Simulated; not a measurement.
# AmSb, PBE with spin-orbit coupling: a self-consistent calculation at fixed positions

Program: an electronic-structure code (development build), plane waves with its own PAW datasets. The cell matches entry 1008975 of the Crystallography Open Database, at 1.043 times its volume per atom.

## Input

Lengths are in Å, energies in eV and positions fractional. Keys for the starting density, mixing and convergence are left out.

```yaml
crystal:
  lattice:
    - [0.0, 3.1639, 3.1639]
    - [3.1639, 0.0, 3.1639]
    - [3.1639, 3.1639, 0.0]
  atoms:
    - { symbol: Am, position: [0.0, 0.0, 0.0] }
    - { symbol: Sb, position: [0.5, 0.5, 0.5] }
kpoints:
  mp_grid: { grid: [5, 5, 5], shift: [0.0, 0.0, 0.0] }
magnetization:
  noncollinear: true
  spin_orbit: true
scf:
  occupations: { method: fermi_dirac }
hamiltonian:
  pseudopotentials: { kind: paw_fr }
  xc: pbe
basis:
  ecutwfc: 420
```

## Result

- Free energy: -22206.6681 eV per cell, -11103.3341 eV per atom (its zero depends on the PAW datasets)
- Energy extrapolated to zero smearing: -22206.6269 eV per cell
- Valence electrons: 32
- k-points at the start of the run: 10
- Spin: spinor wavefunctions, with every site's spin moment under 0.01 μB

Electrons near each atom are the smooth valence density's integral over a sphere (radii in Å: Am 1.40, Sb 1.40). The spheres may overlap, only waves up to 11 Å⁻¹ are summed, and the values aren't ionic charges.

| Atom | Electrons |
|---|---|
| Am 1 | 14.22 |
| Sb 2 | 13.26 |

Long-wave Fourier components of the smooth valence density, as the integral over the cell of the density times exp(-iG·r), in electrons:

| h k l | d, Å | Re | Im |
|---|---|---|---|
| 0 1 1 | 3.164 | 18.3 | 0.00 |
| 1 0 1 | 3.164 | 18.3 | 0.00 |
| 1 1 0 | 3.164 | 18.3 | 0.00 |
| 1 1 2 | 2.237 | 12.4 | 0.00 |
| 1 2 1 | 2.237 | 12.4 | 0.00 |
| 1 -1 0 | 2.237 | 12.4 | 0.00 |
| 2 1 1 | 2.237 | 12.4 | 0.00 |
| 0 1 -1 | 2.237 | 12.4 | 0.00 |
| 1 0 -1 | 2.237 | 12.4 | 0.00 |
| 0 1 2 | 1.908 | -1.22 | 0.00 |
| 0 2 1 | 1.908 | -1.22 | 0.00 |
| 1 0 2 | 1.908 | -1.22 | 0.00 |
| 1 2 0 | 1.908 | -1.22 | 0.00 |
| 1 2 2 | 1.908 | -1.22 | 0.00 |

A later search on this cell and these settings reached a state 924 meV per atom lower, so the state above isn't the ground state. An open f shell has many self-consistent states, and a run often ends in a higher one.
